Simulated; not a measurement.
# BiSe, PBE: a self-consistent calculation at fixed positions

Program: an electronic-structure code (development build), plane waves with its own PAW datasets. The cell is a crystal's, with a point defect. It was generated, and needn't be a real material.

## Input

Lengths are in Å, energies in eV and positions fractional. Keys for the starting density, mixing and convergence are left out.

```yaml
crystal:
  lattice:
    - [-0.047082, 3.069665, 3.091083]
    - [3.026804, -0.047525, 3.091526]
    - [2.982498, 3.025802, -0.003219]
  atoms:
    - { symbol: Bi, position: [0.926589, 0.160598, 0.022744] }
    - { symbol: Se, position: [0.561572, 0.460675, 0.566251] }
kpoints:
  mp_grid: { grid: [5, 5, 5], shift: [0.5, 0.5, 0.5] }
magnetization:
  spin_polarized: false
scf:
  occupations: { method: fermi_dirac }
  lower_state_search: "off"
hamiltonian:
  pseudopotentials: { kind: paw }
  xc: pbe
basis:
  ecutwfc: 420
```

## Result

- Free energy: -17865.2493 eV per cell, -8932.6246 eV per atom (its zero depends on the PAW datasets)
- Energy extrapolated to zero smearing: -17865.2261 eV per cell
- Valence electrons: 31
- k-points at the start of the run: 63
- Spin: not polarised

Electrons near each atom are the smooth valence density's integral over a sphere (radii in Å: Bi 1.40, Se 1.40). The spheres may overlap, only waves up to 11 Å⁻¹ are summed, and the values aren't ionic charges.

| Atom | Electrons |
|---|---|
| Bi 1 | 12.85 |
| Se 2 | 15.10 |

Long-wave Fourier components of the smooth valence density, as its integral over the cell times exp(-iG·r), in electrons:

| h k l | d, Å | Re | Im |
|---|---|---|---|
| 0 1 0 | 3.574 | -6.71 | -10.7 |
| 1 0 0 | 3.573 | -2.83 | 8.65 |
| 0 0 1 | 3.504 | -1.85 | 3.51 |
| 1 1 1 | 3.499 | -3.07 | 0.47 |
| 1 1 0 | 3.093 | 17.9 | -5.75 |
| 1 0 1 | 3.071 | 15.3 | -5.48 |
| 0 1 1 | 3.027 | 14.1 | -9.08 |
| 1 -1 0 | 2.189 | 7.31 | 0.09 |
| 0 1 -1 | 2.180 | 9.96 | 1.31 |
| 2 1 1 | 2.178 | 9.95 | -8.02 |
| 1 0 -1 | 2.164 | 12.6 | 3.12 |
| 1 2 1 | 2.162 | 7.33 | -7.54 |
| 1 1 2 | 2.124 | 7.98 | -10.5 |
| 1 -1 1 | 1.866 | -2.64 | 9.97 |

This state isn't known to be the ground state.
